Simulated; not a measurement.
# Ca4Cl6Pb2F2, r2SCAN: a self-consistent calculation at fixed positions

Program: an electronic-structure code (development build), plane waves with its own PAW datasets. The cell is a stack of two films. It was generated, and needn't be a real material.

## Input

Lengths are in Å, energies in eV and positions fractional. Keys for the starting density, mixing and convergence are left out.

```yaml
crystal:
  lattice:
    - [3.880337, 0.082597, -0.013068]
    - [-0.082597, -3.940058, 0.073755]
    - [-0.070536, -0.398113, 21.684139]
  atoms:
    - { symbol: Ca, position: [0.165743, 0.467452, 0.190875] }
    - { symbol: Ca, position: [0.145727, 0.480587, 0.493065] }
    - { symbol: Ca, position: [0.657316, 0.956819, 0.10293] }
    - { symbol: Ca, position: [0.67519, 0.966996, 0.405827] }
    - { symbol: Cl, position: [0.159768, 0.501085, 0.059169] }
    - { symbol: Cl, position: [0.134293, 0.448069, 0.356523] }
    - { symbol: Cl, position: [0.634702, 0.947719, 0.243785] }
    - { symbol: Cl, position: [0.670491, 0.97404, 0.539537] }
    - { symbol: Pb, position: [0.615208, 0.479046, 0.723549] }
    - { symbol: Pb, position: [0.113603, 0.985942, 0.936875] }
    - { symbol: F, position: [0.634531, 0.948615, 0.654485] }
    - { symbol: F, position: [0.140714, 0.450643, 0.652842] }
    - { symbol: Cl, position: [0.613043, 0.459152, 0.880637] }
    - { symbol: Cl, position: [0.117277, 0.992034, 0.779919] }
kpoints:
  mp_grid: { grid: [5, 5, 1], shift: [0.0, 0.0, 0.0] }
magnetization:
  spin_polarized: false
scf:
  occupations: { method: fermi_dirac }
  lower_state_search: "off"
hamiltonian:
  pseudopotentials: { kind: paw }
  xc: r2scan
basis:
  ecutwfc: 500
```

## Result

- Free energy: -39263.8283 eV per cell, -2804.5592 eV per atom (its zero depends on the PAW datasets)
- Energy extrapolated to zero smearing: -39263.5992 eV per cell
- Valence electrons: 124
- k-points at the start of the run: 13
- Spin: not polarised

Electrons near each atom are the smooth valence density's integral over a sphere (radii in Å: Ca 1.40, Cl 1.28, Pb 1.40, F 0.96). The spheres may overlap, only waves up to 11 Å⁻¹ are summed, and the values aren't ionic charges.

| Atom | Electrons |
|---|---|
| Ca 1 | 8.48 |
| Ca 2 | 8.43 |
| Ca 3 | 8.51 |
| Ca 4 | 8.50 |
| Cl 5 | 6.26 |
| Cl 6 | 6.24 |
| Cl 7 | 6.24 |
| Cl 8 | 6.16 |
| Pb 9 | 11.75 |
| Pb 10 | 11.78 |
| F 11 | 6.66 |
| F 12 | 6.66 |
| Cl 13 | 6.16 |
| Cl 14 | 6.20 |

Long-wave Fourier components of the smooth valence density, as its integral over the cell times exp(-iG·r), in electrons:

| h k l | d, Å | Re | Im |
|---|---|---|---|
| 0 0 1 | 21.673 | -2.04 | 7.87 |
| 0 0 2 | 10.836 | -2.88 | -6.55 |
| 0 0 3 | 7.224 | 1.58 | -8.32 |
| 0 0 4 | 5.418 | -2.96 | 22.4 |
| 0 0 5 | 4.335 | -13.8 | 2.95 |
| 0 1 0 | 3.935 | 0.12 | 0.56 |
| 0 1 1 | 3.897 | 7.81 | -2.17 |
| 1 0 0 | 3.878 | 0.83 | 0.48 |
| 0 1 -1 | 3.847 | 3.59 | 4.18 |
| 1 0 -1 | 3.821 | 7.78 | -3.86 |
| 1 0 1 | 3.813 | 1.67 | -10.6 |
| 0 1 2 | 3.744 | 11.5 | 8.77 |
| 1 0 -2 | 3.657 | 6.04 | -11.9 |
| 0 1 -2 | 3.656 | 8.04 | -4.59 |

This state isn't known to be the ground state.
